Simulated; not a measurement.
# Te2Pd2Tb2, PBE: a self-consistent calculation at fixed positions

Program: an electronic-structure code (development build), plane waves with its own PAW datasets. The cell is a known structure type with other elements put in, at an estimated volume. It was generated, and needn't be a real material.

## Input

Lengths are in Å, energies in eV and positions fractional. Keys for the starting density, mixing and convergence are left out.

```yaml
crystal:
  lattice:
    - [4.648876, 0.0, 0.0]
    - [-2.324438, 4.026046, 0.0]
    - [0.0, 0.0, 8.63508]
  atoms:
    - { symbol: Te, position: [0.3333, 0.6667, 0.75] }
    - { symbol: Te, position: [0.6666, 0.3333, 0.25] }
    - { symbol: Pd, position: [0.3333, 0.6667, 0.25] }
    - { symbol: Pd, position: [0.6666, 0.3333, 0.75] }
    - { symbol: Tb, position: [0.0, 0.0, 0.0] }
    - { symbol: Tb, position: [0.0, 0.0, 0.5] }
kpoints:
  mp_grid: { grid: [5, 5, 2], shift: [0.0, 0.0, 0.0] }
magnetization:
  spin_polarized: false
scf:
  occupations: { method: fermi_dirac }
  lower_state_search: "off"
hamiltonian:
  pseudopotentials: { kind: paw }
  xc: pbe
basis:
  ecutwfc: 420
```

## Result

- Free energy: -47789.3434 eV per cell, -7964.8906 eV per atom (its zero depends on the PAW datasets)
- Energy extrapolated to zero smearing: -47788.4415 eV per cell
- Valence electrons: 106
- k-points at the start of the run: 18
- Spin: not polarised

Electrons near each atom are the smooth valence density's integral over a sphere (radii in Å: Te 1.40, Pd 1.40, Tb 1.40). The spheres may overlap, only waves up to 11 Å⁻¹ are summed, and the values aren't ionic charges.

| Atom | Electrons |
|---|---|
| Te 1 | 14.19 |
| Te 2 | 14.19 |
| Pd 3 | 17.32 |
| Pd 4 | 17.32 |
| Tb 5 | 16.77 |
| Tb 6 | 16.77 |

Long-wave Fourier components of the smooth valence density, as its integral over the cell times exp(-iG·r), in electrons:

| h k l | d, Å | Re | Im |
|---|---|---|---|
| 0 0 2 | 4.317 | -24.1 | 0.00 |
| 0 1 0 | 4.026 | 2.30 | 0.00 |
| 1 0 0 | 4.026 | 2.28 | -0.01 |
| 1 -1 0 | 4.026 | 2.28 | -0.01 |
| 0 1 1 | 3.649 | 4.22 | 0.00 |
| 0 1 -1 | 3.649 | -4.22 | 0.00 |
| 1 0 1 | 3.649 | -4.22 | 0.00 |
| 1 0 -1 | 3.649 | 4.22 | 0.00 |
| 1 -1 1 | 3.649 | 4.22 | 0.00 |
| 1 -1 -1 | 3.649 | -4.22 | 0.00 |
| 0 1 2 | 2.945 | 43.7 | 0.00 |
| 0 1 -2 | 2.945 | 43.7 | 0.00 |
| 1 0 2 | 2.945 | 43.7 | 0.01 |
| 1 0 -2 | 2.945 | 43.7 | 0.01 |

This state isn't known to be the ground state.
